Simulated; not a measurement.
# Mn2Sb2S4Br2, a composed functional: a self-consistent calculation at fixed positions

Program: an electronic-structure code (development build), plane waves with its own PAW datasets. The cell matches entry 1528449 of the Crystallography Open Database, at 1.025 times its volume per atom.

## Input

Lengths are in Å, energies in eV and positions fractional. Keys for the starting density, mixing and convergence are left out.

```yaml
crystal:
  lattice:
    - [0.0, 3.883009, 0.0]
    - [6.387317, -1.941504, 0.0]
    - [0.168675, 0.0, -9.663447]
  atoms:
    - { symbol: Mn, position: [0.0, 0.0, 0.5] }
    - { symbol: Sb, position: [0.291, 0.582, 0.8094] }
    - { symbol: Sb, position: [0.709, 0.418, 0.1906] }
    - { symbol: S, position: [0.924, 0.848, 0.757] }
    - { symbol: S, position: [0.076, 0.152, 0.243] }
    - { symbol: Br, position: [0.366, 0.732, 0.4299] }
    - { symbol: Br, position: [0.634, 0.268, 0.5701] }
    - { symbol: S, position: [0.36, 0.72, 0.04884] }
    - { symbol: S, position: [0.64, 0.28, 0.95116] }
    - { symbol: Mn, position: [0.0, 0.0, 0.0] }
kpoints:
  mp_grid: { grid: [5, 3, 2], shift: [0.0, 0.5, 0.0] }
magnetization:
  spin_polarized: false
scf:
  occupations: { method: fermi_dirac }
  lower_state_search: "off"
hamiltonian:
  pseudopotentials: { kind: paw }
  xc: { exchange: r2scan, correlation: pbe }
basis:
  ecutwfc: 500
```

## Result

- Free energy: -30013.9597 eV per cell, -3001.3960 eV per atom (its zero depends on the PAW datasets)
- Energy extrapolated to zero smearing: -30013.7324 eV per cell
- Valence electrons: 98
- k-points at the start of the run: 16
- Spin: not polarised

Electrons near each atom are the smooth valence density's integral over a sphere (radii in Å: Mn 1.40, Sb 1.40, S 1.32, Br 1.40). The spheres may overlap, only waves up to 11 Å⁻¹ are summed, and the values aren't ionic charges.

| Atom | Electrons |
|---|---|
| Mn 1 | 13.91 |
| Sb 2 | 12.85 |
| Sb 3 | 12.85 |
| S 4 | 5.31 |
| S 5 | 5.31 |
| Br 6 | 6.09 |
| Br 7 | 6.09 |
| S 8 | 5.31 |
| S 9 | 5.31 |
| Mn 10 | 13.97 |

Long-wave Fourier components of the smooth valence density, as its integral over the cell times exp(-iG·r), in electrons:

| h k l | d, Å | Re | Im |
|---|---|---|---|
| 0 0 1 | 9.663 | 9.57 | 0.00 |
| 0 1 0 | 6.386 | 7.35 | 0.00 |
| 0 1 1 | 5.371 | -19.3 | 0.00 |
| 0 1 -1 | 5.286 | 3.35 | 0.00 |
| 0 0 2 | 4.832 | 13.1 | 0.00 |
| 0 1 2 | 3.886 | 21.2 | 0.00 |
| 0 1 -2 | 3.821 | 40.4 | 0.00 |
| 1 0 0 | 3.715 | 14.4 | 0.00 |
| 1 -1 0 | 3.715 | 14.4 | 0.00 |
| 1 -1 -1 | 3.474 | 9.75 | 0.00 |
| 1 0 1 | 3.474 | 9.75 | 0.00 |
| 1 0 -1 | 3.462 | -11.9 | 0.00 |
| 1 -1 1 | 3.462 | -11.9 | 0.00 |
| 0 0 3 | 3.221 | -15.4 | 0.00 |

This state isn't known to be the ground state.
